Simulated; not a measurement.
# Ce2F2S2, PBE: a self-consistent calculation at fixed positions

Program: an electronic-structure code (development build), plane waves with its own PAW datasets. The cell is a known structure type with other elements put in, at an estimated volume. It was generated, and needn't be a real material.

## Input

Lengths are in Å, energies in eV and positions fractional. Keys for the starting density, mixing and convergence are left out.

```yaml
crystal:
  lattice:
    - [4.01796, 0.0, 0.0]
    - [0.0, 4.01796, 0.0]
    - [0.0, 0.0, 7.064114]
  symmetry: { detect: false, time_reversal: true }
  atoms:
    - { symbol: Ce, position: [0.25, 0.25, 0.2303], spin: 1.0 }
    - { symbol: Ce, position: [0.75, 0.75, 0.7697], spin: 1.0 }
    - { symbol: F, position: [0.75, 0.25, 0.0] }
    - { symbol: F, position: [0.25, 0.75, 0.0] }
    - { symbol: S, position: [0.25, 0.25, 0.6478] }
    - { symbol: S, position: [0.75, 0.75, 0.3522] }
kpoints:
  mp_grid: { grid: [5, 5, 3], shift: [0.0, 0.0, 0.5] }
magnetization:
  spin_polarized: true
  magnetic_field: -38.44
scf:
  occupations: { method: methfessel_paxton, width: 0.0149 }
  lower_state_search: standard
hamiltonian:
  pseudopotentials: { kind: paw }
  xc: pbe
basis:
  ecutwfc: 420
```

## Result

- Free energy: -16584.0369 eV per cell, -2764.0061 eV per atom (its zero depends on the PAW datasets)
- Energy extrapolated to zero smearing: -16584.0368 eV per cell
- Valence electrons: 50
- k-points at the start of the run: 38
- Spin: collinear
- Total spin moment of the cell: about -2.0 μB

Electrons near each atom are the smooth valence density's integral over a sphere (radii in Å: Ce 1.40, F 0.96, S 1.32). The spheres may overlap, only waves up to 11 Å⁻¹ are summed, and the values aren't ionic charges. The spin moments are the program's own, from other spheres that don't overlap.

| Atom | Electrons | Spin moment, μB |
|---|---|---|
| Ce 1 | 9.21 | -0.92 |
| Ce 2 | 9.21 | -0.92 |
| F 3 | 6.71 | 0.00 |
| F 4 | 6.71 | 0.00 |
| S 5 | 5.38 | 0.02 |
| S 6 | 5.38 | 0.02 |

Long-wave Fourier components of the smooth valence density, as its integral over the cell times exp(-iG·r), in electrons:

| h k l | d, Å | Re | Im |
|---|---|---|---|
| 0 0 1 | 7.064 | 9.47 | 0.00 |
| 0 0 2 | 3.532 | -1.50 | 0.00 |
| 0 1 1 | 3.493 | -5.94 | 0.00 |
| 0 1 -1 | 3.493 | 5.94 | 0.00 |
| 1 0 1 | 3.493 | -5.94 | 0.00 |
| 1 0 -1 | 3.493 | 5.94 | 0.00 |
| 1 1 0 | 2.841 | -2.56 | 0.00 |
| 1 -1 0 | 2.841 | 2.56 | 0.00 |
| 0 1 2 | 2.653 | -5.78 | 0.00 |
| 0 1 -2 | 2.653 | 5.78 | 0.00 |
| 1 0 2 | 2.653 | -5.78 | 0.00 |
| 1 0 -2 | 2.653 | 5.78 | 0.00 |
| 1 1 1 | 2.636 | 11.7 | 0.00 |
| 1 1 -1 | 2.636 | 11.7 | 0.00 |

This state isn't known to be the ground state. An open f shell has many self-consistent states, and a run often ends in a higher one.
